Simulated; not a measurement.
# LiF, a composed functional: a self-consistent calculation at fixed positions

Program: an electronic-structure code (development build), plane waves with its own PAW datasets. The cell is strained, with displaced atoms. It was generated, and needn't be a real material.

## Input

Lengths are in Å, energies in eV and positions fractional. Keys for the starting density, mixing and convergence are left out.

```yaml
crystal:
  lattice:
    - [-0.105684, 1.996129, 1.990407]
    - [1.946223, -0.039417, 1.92414]
    - [1.918578, 1.902217, -0.011771]
  atoms:
    - { symbol: Li, position: [0.015577, 0.956776, 0.977693] }
    - { symbol: F, position: [0.55869, 0.558478, 0.468399] }
kpoints:
  mp_grid: { grid: [7, 8, 8], shift: [0.5, 0.5, 0.0] }
magnetization:
  spin_polarized: false
scf:
  occupations: { method: fermi_dirac, width: 0.0953 }
  lower_state_search: "off"
hamiltonian:
  pseudopotentials: { kind: paw }
  xc: { exchange: { pbe: 0.85, b88: 0.15 }, correlation: lyp }
basis:
  ecutwfc: 420
```

## Result

- Free energy: -1017.4852 eV per cell, -508.7426 eV per atom (its zero depends on the PAW datasets)
- Energy extrapolated to zero smearing: -1017.4852 eV per cell
- Valence electrons: 10
- k-points at the start of the run: 224
- Spin: not polarised

Electrons near each atom are the smooth valence density's integral over a sphere (radii in Å: Li 1.40, F 0.96). The spheres may overlap, only waves up to 11 Å⁻¹ are summed, and the values aren't ionic charges.

| Atom | Electrons |
|---|---|
| Li 1 | 4.50 |
| F 2 | 6.79 |

Long-wave Fourier components of the smooth valence density, as its integral over the cell times exp(-iG·r), in electrons:

| h k l | d, Å | Re | Im |
|---|---|---|---|
| 1 0 0 | 2.379 | -2.79 | 1.56 |
| 0 1 0 | 2.275 | -2.71 | 2.10 |
| 0 0 1 | 2.234 | -2.82 | -0.67 |
| 1 1 1 | 2.216 | -2.30 | 2.81 |
| 0 1 1 | 1.981 | 5.30 | -0.07 |
| 1 0 1 | 1.965 | 5.39 | -0.60 |
| 1 1 0 | 1.962 | 4.38 | -2.39 |
| 1 -1 0 | 1.444 | 3.58 | -0.43 |
| 1 0 -1 | 1.421 | 3.15 | -1.57 |
| 2 1 1 | 1.407 | 2.57 | -1.61 |
| 0 1 -1 | 1.371 | 2.99 | -1.06 |
| 1 2 1 | 1.368 | 2.31 | -1.14 |
| 1 1 2 | 1.351 | 3.04 | -0.24 |
| 1 -1 -1 | 1.231 | -0.86 | -0.12 |

This state isn't known to be the ground state.
